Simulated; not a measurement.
# Y2C2I2BiKSe2, r2SCAN: a self-consistent calculation at fixed positions

Program: an electronic-structure code (development build), plane waves with its own PAW datasets. The cell is a stack of two films. It was generated, and needn't be a real material.

## Input

Lengths are in Å, energies in eV and positions fractional. Keys for the starting density, mixing and convergence are left out.

```yaml
crystal:
  lattice:
    - [4.115385, -0.019566, 0.01834]
    - [-1.940691, -3.587649, 0.001668]
    - [0.081013, -0.053936, 18.144724]
  atoms:
    - { symbol: "Y", position: [0.503831, 0.65241, 0.190279] }
    - { symbol: "Y", position: [0.926304, 0.366234, 0.33044] }
    - { symbol: C, position: [0.035807, 0.981804, 0.245387] }
    - { symbol: C, position: [0.348461, 0.134192, 0.268009] }
    - { symbol: I, position: [0.615873, 0.746482, 0.447848] }
    - { symbol: I, position: [0.829182, 0.378438, 0.088275] }
    - { symbol: Bi, position: [0.32584, 0.076052, 0.814604] }
    - { symbol: K, position: [0.661577, 0.773721, 0.594617] }
    - { symbol: Se, position: [0.643394, 0.793544, 0.909216] }
    - { symbol: Se, position: [0.00463, 0.476627, 0.722174] }
kpoints:
  mp_grid: { grid: [5, 5, 1], shift: [0.0, 0.0, 0.5] }
magnetization:
  spin_polarized: false
scf:
  occupations: { method: fermi_dirac }
  lower_state_search: "off"
hamiltonian:
  pseudopotentials: { kind: paw }
  xc: r2scan
basis:
  ecutwfc: 500
```

## Result

- Free energy: -48195.0580 eV per cell, -4819.5058 eV per atom (its zero depends on the PAW datasets)
- Energy extrapolated to zero smearing: -48195.0075 eV per cell
- Valence electrons: 120
- k-points at the start of the run: 13
- Spin: not polarised

Electrons near each atom are the smooth valence density's integral over a sphere (radii in Å: Y 1.40, C 1.06, I 1.40, Bi 1.40, K 1.40, Se 1.40). The spheres may overlap, only waves up to 11 Å⁻¹ are summed, and the values aren't ionic charges.

| Atom | Electrons |
|---|---|
| Y 1 | 9.08 |
| Y 2 | 8.95 |
| C 3 | 4.57 |
| C 4 | 4.52 |
| I 5 | 15.26 |
| I 6 | 15.21 |
| Bi 7 | 12.67 |
| K 8 | 7.95 |
| Se 9 | 14.93 |
| Se 10 | 15.07 |

Long-wave Fourier components of the smooth valence density, as its integral over the cell times exp(-iG·r), in electrons:

| h k l | d, Å | Re | Im |
|---|---|---|---|
| 0 0 1 | 18.144 | 5.96 | 1.18 |
| 0 0 2 | 9.072 | -14.8 | 8.74 |
| 0 0 3 | 6.048 | -12.5 | -10.9 |
| 0 0 4 | 4.536 | -4.92 | 5.52 |
| 1 0 0 | 3.629 | -5.54 | 24.3 |
| 0 0 5 | 3.629 | -16.1 | -6.06 |
| 0 1 0 | 3.597 | -11.5 | 13.7 |
| 1 0 1 | 3.566 | 8.40 | 3.04 |
| 1 0 -1 | 3.551 | -7.05 | -1.11 |
| 0 1 1 | 3.532 | -4.35 | -5.05 |
| 0 1 -1 | 3.524 | 6.45 | -14.4 |
| 1 -1 0 | 3.514 | -2.21 | 15.0 |
| 1 -1 1 | 3.453 | -5.37 | -12.4 |
| 1 -1 -1 | 3.447 | -10.8 | -4.92 |

This state isn't known to be the ground state.
